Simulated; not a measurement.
# S13Bi2RbCd, r2SCAN: a self-consistent calculation at fixed positions

Program: an electronic-structure code (development build), plane waves with its own PAW datasets. The system is an isolated atom, molecule or cluster in a periodic box.

## Input

Lengths are in Å, energies in eV and positions fractional. Keys for the starting density, mixing and convergence are left out.

```yaml
crystal:
  lattice:
    - [15.304438, 0.0, 0.0]
    - [0.0, 15.916241, 0.0]
    - [0.0, 0.0, 16.064646]
  atoms:
    - { symbol: S, position: [0.28254153, 0.609915153, 0.414803542] }
    - { symbol: S, position: [0.28660967, 0.391519876, 0.446958992] }
    - { symbol: Bi, position: [0.31439637, 0.507867233, 0.548422406] }
    - { symbol: Rb, position: [0.579879169, 0.626156713, 0.492433058] }
    - { symbol: S, position: [0.323221152, 0.370702769, 0.663974065] }
    - { symbol: S, position: [0.481288194, 0.488788798, 0.510434724] }
    - { symbol: S, position: [0.44264296, 0.728319066, 0.565946242] }
    - { symbol: S, position: [0.406077136, 0.555482606, 0.730828843] }
    - { symbol: S, position: [0.435187121, 0.47624387, 0.269171157] }
    - { symbol: S, position: [0.519586208, 0.66396483, 0.341478362] }
    - { symbol: S, position: [0.488523996, 0.271680934, 0.542401347] }
    - { symbol: Bi, position: [0.510248523, 0.393565784, 0.646623997] }
    - { symbol: S, position: [0.684569767, 0.367202788, 0.607374718] }
    - { symbol: S, position: [0.644377166, 0.608820372, 0.661182799] }
    - { symbol: Cd, position: [0.463037998, 0.375524086, 0.4095176] }
    - { symbol: S, position: [0.63858984, 0.360083659, 0.366376449] }
    - { symbol: S, position: [0.71745847, 0.544491277, 0.438009024] }
kpoints:
  mp_grid: { grid: [1, 1, 1], shift: [0.0, 0.0, 0.0] }
magnetization:
  spin_polarized: true
scf:
  occupations: { method: fermi_dirac, width: 0.02 }
hamiltonian:
  pseudopotentials: { kind: paw }
  xc: r2scan
basis:
  ecutwfc: 500
```

## Result

- Free energy: -48123.6037 eV per cell, -2830.8002 eV per atom (its zero depends on the PAW datasets)
- Energy extrapolated to zero smearing: -48123.6003 eV per cell
- Valence electrons: 137
- k-points at the start of the run: 1
- Spin: collinear
- Total spin moment of the cell: about 15.0 μB

Electrons near each atom are the smooth valence density's integral over a sphere (radii in Å: S 1.32, Bi 1.40, Rb 1.40, Cd 1.40). The spheres may overlap, only waves up to 11 Å⁻¹ are summed, and the values aren't ionic charges. The spin moments are the program's own, from other spheres that don't overlap.

| Atom | Electrons | Spin moment, μB |
|---|---|---|
| S 1 | 4.87 | 1.05 |
| S 2 | 5.10 | 0.46 |
| Bi 3 | 12.69 | -0.01 |
| Rb 4 | 7.67 | 0.12 |
| S 5 | 4.97 | -0.60 |
| S 6 | 5.39 | 0.05 |
| S 7 | 4.80 | 1.39 |
| S 8 | 4.81 | 1.30 |
| S 9 | 4.78 | 1.27 |
| S 10 | 4.82 | 1.30 |
| S 11 | 5.06 | 0.50 |
| Bi 12 | 12.63 | -0.02 |
| S 13 | 4.87 | 1.06 |
| S 14 | 4.80 | 1.40 |
| Cd 15 | 18.62 | 0.01 |
| S 16 | 4.79 | 1.27 |
| S 17 | 4.84 | 1.27 |

Long-wave Fourier components of the smooth valence density, as its integral over the cell times exp(-iG·r), in electrons:

| h k l | d, Å | Re | Im |
|---|---|---|---|
| 0 0 1 | 16.065 | -99.6 | 6.44 |
| 0 1 0 | 15.916 | -98.3 | -18.0 |
| 1 0 0 | 15.304 | -95.5 | -17.3 |
| 0 1 1 | 11.307 | 71.5 | 8.88 |
| 0 1 -1 | 11.307 | 68.6 | 17.9 |
| 1 0 1 | 11.081 | 69.0 | 9.25 |
| 1 0 -1 | 11.081 | 66.1 | 16.4 |
| 1 1 0 | 11.032 | 61.8 | 30.6 |
| 1 -1 0 | 11.032 | 69.5 | 0.03 |
| 1 1 1 | 9.094 | -42.6 | -21.1 |
| 1 1 -1 | 9.094 | -40.3 | -24.6 |
| 1 -1 1 | 9.094 | -49.0 | 3.91 |
| 1 -1 -1 | 9.094 | -46.2 | -2.25 |
| 0 0 2 | 8.032 | 30.3 | -2.99 |

This state isn't known to be the ground state.
